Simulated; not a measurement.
# SnRb2C6, a composed functional: a self-consistent calculation at fixed positions

Program: an electronic-structure code (development build), plane waves with its own PAW datasets. The cell is a known structure type with other elements put in, then strained and with its atoms displaced. It was generated, and needn't be a real material.

## Input

Lengths are in Å, energies in eV and positions fractional. Keys for the starting density, mixing and convergence are left out.

```yaml
crystal:
  lattice:
    - [0.010369, 4.278682, 4.268992]
    - [4.278518, 0.006566, 4.272795]
    - [4.285395, 4.289362, -0.000311]
  atoms:
    - { symbol: Sn, position: [0.988368, 0.004329, 0.004002] }
    - { symbol: Rb, position: [0.248243, 0.243364, 0.267008] }
    - { symbol: Rb, position: [0.752775, 0.763743, 0.766527] }
    - { symbol: C, position: [0.74036, 0.257444, 0.234474] }
    - { symbol: C, position: [0.237982, 0.751857, 0.250837] }
    - { symbol: C, position: [0.215201, 0.750668, 0.77415] }
    - { symbol: C, position: [0.74836, 0.237876, 0.75072] }
    - { symbol: C, position: [0.244752, 0.231579, 0.764815] }
    - { symbol: C, position: [0.724388, 0.766902, 0.271331] }
kpoints:
  mp_grid: { grid: [4, 4, 4], shift: [0.5, 0.5, 0.5] }
magnetization:
  spin_polarized: false
scf:
  occupations: { method: fermi_dirac }
  lower_state_search: "off"
hamiltonian:
  pseudopotentials: { kind: paw }
  xc: { exchange: b88, correlation: pbe }
basis:
  ecutwfc: 420
```

## Result

- Free energy: -14082.2807 eV per cell, -1564.6979 eV per atom (its zero depends on the PAW datasets)
- Energy extrapolated to zero smearing: -14082.1491 eV per cell
- Valence electrons: 56
- k-points at the start of the run: 32
- Spin: not polarised

Electrons near each atom are the smooth valence density's integral over a sphere (radii in Å: Sn 1.40, Rb 1.40, C 1.06). The spheres may overlap, only waves up to 11 Å⁻¹ are summed, and the values aren't ionic charges.

| Atom | Electrons |
|---|---|
| Sn 1 | 13.16 |
| Rb 2 | 7.56 |
| Rb 3 | 7.57 |
| C 4 | 3.22 |
| C 5 | 3.18 |
| C 6 | 3.22 |
| C 7 | 3.19 |
| C 8 | 3.22 |
| C 9 | 3.16 |

Long-wave Fourier components of the smooth valence density, as its integral over the cell times exp(-iG·r), in electrons:

| h k l | d, Å | Re | Im |
|---|---|---|---|
| 0 0 1 | 4.945 | 11.6 | -0.27 |
| 1 1 1 | 4.944 | 10.5 | 0.36 |
| 0 1 0 | 4.934 | 12.6 | -0.31 |
| 1 0 0 | 4.928 | 11.4 | 0.83 |
| 1 0 1 | 4.281 | 4.47 | 2.12 |
| 0 1 1 | 4.277 | 4.48 | 0.80 |
| 1 1 0 | 4.271 | 4.43 | 1.30 |
| 1 1 2 | 3.032 | 11.9 | -3.13 |
| 0 1 -1 | 3.025 | 12.2 | -0.01 |
| 1 2 1 | 3.023 | 12.0 | -1.10 |
| 2 1 1 | 3.022 | 12.0 | -0.20 |
| 1 0 -1 | 3.021 | 12.3 | 0.21 |
| 1 -1 0 | 3.019 | 12.1 | 0.60 |
| 1 0 2 | 2.584 | 7.56 | 0.25 |

This state isn't known to be the ground state.
